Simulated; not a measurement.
# F14Pd2, PBE: a self-consistent calculation at fixed positions

Program: an electronic-structure code (development build), plane waves with its own PAW datasets. The cell is a known structure type with other elements put in, at an estimated volume. It was generated, and needn't be a real material.

## Input

Lengths are in Å, energies in eV and positions fractional. Keys for the starting density, mixing and convergence are left out.

```yaml
crystal:
  lattice:
    - [-8.068906, 0.0, 0.0]
    - [0.0, -4.094462, 2.834272]
    - [0.0, 4.094462, 2.834272]
  atoms:
    - { symbol: F, position: [0.93, 0.1645, 0.3373] }
    - { symbol: F, position: [0.07, 0.3373, 0.1645] }
    - { symbol: F, position: [0.57, 0.6645, 0.8373] }
    - { symbol: F, position: [0.43, 0.8373, 0.6645] }
    - { symbol: Pd, position: [0.0, 0.0, 0.0] }
    - { symbol: Pd, position: [0.5, 0.5, 0.5] }
    - { symbol: F, position: [0.1661, 0.9164, 0.1594] }
    - { symbol: F, position: [0.8339, 0.1594, 0.9164] }
    - { symbol: F, position: [0.3339, 0.4164, 0.6594] }
    - { symbol: F, position: [0.6661, 0.6594, 0.4164] }
    - { symbol: F, position: [0.0, 0.296, 0.296] }
    - { symbol: F, position: [0.5, 0.796, 0.796] }
    - { symbol: F, position: [0.8831, 0.9365, 0.2613] }
    - { symbol: F, position: [0.1169, 0.2613, 0.9365] }
    - { symbol: F, position: [0.6169, 0.4365, 0.7613] }
    - { symbol: F, position: [0.3831, 0.7613, 0.4365] }
kpoints:
  mp_grid: { grid: [3, 4, 4], shift: [0.5, 0.5, 0.5] }
magnetization:
  spin_polarized: false
scf:
  occupations: { method: fermi_dirac }
  lower_state_search: "off"
hamiltonian:
  pseudopotentials: { kind: paw }
  xc: pbe
basis:
  ecutwfc: 420
```

## Result

- Free energy: -25064.5640 eV per cell, -1566.5353 eV per atom (its zero depends on the PAW datasets)
- Energy extrapolated to zero smearing: -25064.4359 eV per cell
- Valence electrons: 134
- k-points at the start of the run: 12
- Spin: not polarised

Electrons near each atom are the smooth valence density's integral over a sphere (radii in Å: F 0.96, Pd 1.40). The spheres may overlap, only waves up to 11 Å⁻¹ are summed, and the values aren't ionic charges.

| Atom | Electrons |
|---|---|
| F 1 | 10.32 |
| F 2 | 10.32 |
| F 3 | 10.32 |
| F 4 | 10.32 |
| Pd 5 | 22.77 |
| Pd 6 | 22.77 |
| F 7 | 6.94 |
| F 8 | 6.94 |
| F 9 | 6.94 |
| F 10 | 6.94 |
| F 11 | 11.42 |
| F 12 | 11.42 |
| F 13 | 7.94 |
| F 14 | 7.94 |
| F 15 | 7.94 |
| F 16 | 7.94 |

Long-wave Fourier components of the smooth valence density, as its integral over the cell times exp(-iG·r), in electrons:

| h k l | d, Å | Re | Im |
|---|---|---|---|
| 0 1 -1 | 4.095 | 40.2 | 0.00 |
| 1 0 1 | 4.036 | 40.6 | -36.3 |
| 1 0 -1 | 4.036 | 40.6 | 36.3 |
| 1 1 0 | 4.036 | 40.6 | -36.3 |
| 1 -1 0 | 4.036 | 40.6 | 36.3 |
| 2 0 0 | 4.035 | 44.0 | 0.00 |
| 1 1 -1 | 3.651 | -1.72 | 0.00 |
| 1 -1 1 | 3.651 | 1.72 | 0.00 |
| 2 0 1 | 3.050 | 2.00 | -15.8 |
| 2 0 -1 | 3.050 | -2.00 | -15.8 |
| 2 1 0 | 3.050 | -2.00 | 15.8 |
| 2 -1 0 | 3.050 | 2.00 | 15.8 |
| 2 1 -1 | 2.874 | 37.2 | 0.00 |
| 2 -1 1 | 2.874 | 37.2 | 0.00 |

This state isn't known to be the ground state.
